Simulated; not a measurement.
# Yb2O2Cl2, a composed functional: a self-consistent calculation at fixed positions

Program: an electronic-structure code (development build), plane waves with its own PAW datasets. The cell is a known structure type with other elements put in, at an estimated volume. It was generated, and needn't be a real material.

## Input

Lengths are in Å, energies in eV and positions fractional. Keys for the starting density, mixing and convergence are left out.

```yaml
crystal:
  lattice:
    - [3.839126, 0.0, 0.0]
    - [0.0, 3.839126, 0.0]
    - [0.0, 0.0, 6.479851]
  atoms:
    - { symbol: Yb, position: [0.0, 0.5, 0.17], spin: 1.0 }
    - { symbol: Yb, position: [0.5, 0.0, 0.83], spin: 1.0 }
    - { symbol: O, position: [0.0, 0.0, 0.0], spin: 0.0 }
    - { symbol: O, position: [0.5, 0.5, 0.0], spin: 0.0 }
    - { symbol: Cl, position: [0.0, 0.5, 0.63], spin: 0.0 }
    - { symbol: Cl, position: [0.5, 0.0, 0.37], spin: 0.0 }
kpoints:
  mp_grid: { grid: [5, 5, 3], shift: [0, 0, 0] }
magnetization:
  spin_polarized: true
scf:
  occupations: { method: cold, width: 0.0942 }
hamiltonian:
  pseudopotentials: { kind: paw }
  xc:
    exchange: pbe
    correlation: pbe
    exx: { coeff: 0.12, omega: 0.143 }
basis:
  ecutwfc: 420
```

## Result

- Free energy: -30893.9583 eV per cell, -5148.9931 eV per atom (its zero depends on the PAW datasets)
- Energy extrapolated to zero smearing: -30893.9583 eV per cell
- Valence electrons: 74
- k-points at the start of the run: 12
- Spin: collinear
- Total spin moment of the cell: about 2.0 μB

Electrons near each atom are the smooth valence density's integral over a sphere (radii in Å: Yb 1.40, O 0.95, Cl 1.28). The spheres may overlap, only waves up to 11 Å⁻¹ are summed, and the values aren't ionic charges. The spin moments are the program's own, from other spheres that don't overlap.

| Atom | Electrons | Spin moment, μB |
|---|---|---|
| Yb 1 | 22.01 | 0.94 |
| Yb 2 | 22.01 | 0.94 |
| O 3 | 5.80 | 0.04 |
| O 4 | 5.80 | 0.04 |
| Cl 5 | 6.29 | 0.00 |
| Cl 6 | 6.29 | 0.00 |

Long-wave Fourier components of the smooth valence density, as the integral over the cell of the density times exp(-iG·r), in electrons:

| h k l | d, Å | Re | Im |
|---|---|---|---|
| 0 0 1 | 6.480 | 24.0 | 0.00 |
| 0 1 1 | 3.303 | 0.00 | 24.2 |
| 0 1 -1 | 3.303 | 0.00 | -24.2 |
| 1 0 1 | 3.303 | 0.00 | -24.2 |
| 1 0 -1 | 3.303 | 0.00 | 24.2 |
| 0 0 2 | 3.240 | -9.02 | 0.00 |
| 1 1 0 | 2.715 | -28.0 | 0.00 |
| 1 -1 0 | 2.715 | -28.0 | 0.00 |
| 1 1 1 | 2.504 | -2.33 | 0.00 |
| 1 1 -1 | 2.504 | -2.33 | 0.00 |
| 1 -1 1 | 2.504 | -2.33 | 0.00 |
| 1 -1 -1 | 2.504 | -2.33 | 0.00 |
| 0 1 2 | 2.476 | 0.00 | 29.2 |
| 0 1 -2 | 2.476 | 0.00 | -29.2 |

This state isn't known to be the ground state.
